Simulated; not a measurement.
# Cs2InBiCl6, r2SCAN: a self-consistent calculation at fixed positions

Program: an electronic-structure code (development build), plane waves with its own PAW datasets. The cell is a known structure type with other elements put in, then strained and with its atoms displaced. It was generated, and needn't be a real material.

## Input

Lengths are in Å, energies in eV and positions fractional. Keys for the starting density, mixing and convergence are left out.

```yaml
crystal:
  lattice:
    - [0.004925, 5.25329, 5.302485]
    - [5.242659, 0.034384, 5.273026]
    - [5.231729, 5.212902, 0.045313]
  atoms:
    - { symbol: Cs, position: [0.271427, 0.260456, 0.167266] }
    - { symbol: Cs, position: [0.746767, 0.774596, 0.752502] }
    - { symbol: In, position: [0.943257, 0.03586, 0.960092] }
    - { symbol: Bi, position: [0.468642, 0.44945, 0.572014] }
    - { symbol: Cl, position: [0.785923, 0.220834, 0.234309] }
    - { symbol: Cl, position: [0.251704, 0.772643, 0.228429] }
    - { symbol: Cl, position: [0.215766, 0.747841, 0.793781] }
    - { symbol: Cl, position: [0.808655, 0.195209, 0.711764] }
    - { symbol: Cl, position: [0.228649, 0.238493, 0.756226] }
    - { symbol: Cl, position: [0.785939, 0.765505, 0.233327] }
kpoints:
  mp_grid: { grid: [3, 3, 3], shift: [0.5, 0.5, 0.5] }
magnetization:
  spin_polarized: false
scf:
  occupations: { method: cold, width: 0.0959 }
  lower_state_search: "off"
hamiltonian:
  pseudopotentials: { kind: paw }
  xc: r2scan
basis:
  ecutwfc: 500
```

## Result

- Free energy: -35907.0895 eV per cell, -3590.7089 eV per atom (its zero depends on the PAW datasets)
- Energy extrapolated to zero smearing: -35907.0878 eV per cell
- Valence electrons: 88
- k-points at the start of the run: 14
- Spin: not polarised

Electrons near each atom are the smooth valence density's integral over a sphere (radii in Å: Cs 1.40, In 1.40, Bi 1.40, Cl 1.28). The spheres may overlap, only waves up to 11 Å⁻¹ are summed, and the values aren't ionic charges.

| Atom | Electrons |
|---|---|
| Cs 1 | 6.70 |
| Cs 2 | 6.69 |
| In 3 | 11.99 |
| Bi 4 | 12.83 |
| Cl 5 | 6.25 |
| Cl 6 | 6.20 |
| Cl 7 | 6.31 |
| Cl 8 | 6.56 |
| Cl 9 | 6.35 |
| Cl 10 | 6.31 |

Long-wave Fourier components of the smooth valence density, as its integral over the cell times exp(-iG·r), in electrons:

| h k l | d, Å | Re | Im |
|---|---|---|---|
| 1 1 1 | 6.081 | -3.75 | 2.72 |
| 1 0 0 | 6.074 | 3.92 | 0.82 |
| 0 1 0 | 6.028 | 4.37 | -5.74 |
| 0 0 1 | 6.012 | 5.33 | 8.37 |
| 1 1 0 | 5.265 | 20.4 | 9.80 |
| 0 1 1 | 5.235 | 21.5 | 0.26 |
| 1 0 1 | 5.215 | 19.7 | -0.51 |
| 2 1 1 | 3.732 | 15.8 | 10.0 |
| 1 2 1 | 3.718 | 16.4 | 5.77 |
| 1 0 -1 | 3.706 | 15.1 | 0.98 |
| 1 -1 0 | 3.697 | 17.7 | 7.03 |
| 1 1 2 | 3.692 | 14.3 | 2.30 |
| 0 1 -1 | 3.679 | 13.3 | 2.50 |
| 2 2 1 | 3.185 | -4.28 | -0.61 |

This state isn't known to be the ground state.
